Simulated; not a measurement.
# Ti2Gd2Si2, PBE +U: a self-consistent calculation at fixed positions

Program: an electronic-structure code (development build), plane waves with its own PAW datasets. The cell is strained, with displaced atoms. It was generated, and needn't be a real material.

## Input

Lengths are in Å, energies in eV and positions fractional. Keys for the starting density, mixing and convergence are left out.

```yaml
crystal:
  lattice:
    - [4.022766, -0.062232, 0.050573]
    - [-0.062232, 4.097168, 0.003417]
    - [0.095497, 0.006452, 7.804366]
  atoms:
    - { symbol: Ti, position: [0.752067, 0.249346, 0.006847] }
    - { symbol: Ti, position: [0.26461, 0.762976, 0.996377] }
    - { symbol: Gd, position: [0.27215, 0.249397, 0.640283] }
    - { symbol: Gd, position: [0.765132, 0.739115, 0.362379] }
    - { symbol: Si, position: [0.235624, 0.254678, 0.245017] }
    - { symbol: Si, position: [0.762817, 0.748889, 0.754488] }
kpoints:
  mp_grid: { grid: [5, 5, 3], shift: [0.5, 0.5, 0.0] }
magnetization:
  spin_polarized: true
scf:
  occupations: { method: fermi_dirac }
hamiltonian:
  pseudopotentials: { kind: paw }
  xc: pbe
  hubbard:
    projectors: all-electron-ortho-atomic
    sites:
      - { species: Gd, l: f, u_eff: 2.24 }
      - { species: Ti, l: d, u_eff: 1.93 }
basis:
  ecutwfc: 420
```

## Result

- Free energy: -24935.3795 eV per cell, -4155.8966 eV per atom (its zero depends on the PAW datasets)
- Energy extrapolated to zero smearing: -24935.3260 eV per cell
- Valence electrons: 68
- k-points at the start of the run: 38
- Spin: collinear
- Total spin moment of the cell: about -12.9 μB

Electrons near each atom are the smooth valence density's integral over a sphere (radii in Å: Ti 1.40, Gd 1.40, Si 1.40). The spheres may overlap, only waves up to 11 Å⁻¹ are summed, and the values aren't ionic charges. The spin moments are the program's own, from other spheres that don't overlap.

| Atom | Electrons | Spin moment, μB |
|---|---|---|
| Ti 1 | 10.78 | 0.92 |
| Ti 2 | 10.78 | 0.92 |
| Gd 3 | 15.73 | -7.21 |
| Gd 4 | 15.74 | -7.20 |
| Si 5 | 3.41 | 0.01 |
| Si 6 | 3.40 | 0.01 |

Long-wave Fourier components of the smooth valence density, as its integral over the cell times exp(-iG·r), in electrons:

| h k l | d, Å | Re | Im |
|---|---|---|---|
| 0 0 1 | 7.803 | 1.26 | -0.05 |
| 0 1 0 | 4.096 | -0.15 | -0.06 |
| 1 0 0 | 4.020 | -0.89 | 0.11 |
| 0 0 2 | 3.901 | 8.91 | -0.29 |
| 0 1 1 | 3.630 | 15.6 | 0.56 |
| 0 1 -1 | 3.623 | -13.2 | -0.89 |
| 1 0 1 | 3.611 | 15.0 | -2.38 |
| 1 0 -1 | 3.538 | -15.6 | 2.02 |
| 1 -1 0 | 2.914 | 7.94 | -2.84 |
| 1 0 2 | 2.835 | -19.0 | 2.54 |
| 0 1 2 | 2.828 | -19.5 | -0.36 |
| 1 1 0 | 2.826 | -7.75 | 0.34 |
| 0 1 -2 | 2.822 | 20.9 | 1.00 |
| 1 0 -2 | 2.766 | 17.4 | -1.85 |

This state isn't known to be the ground state.
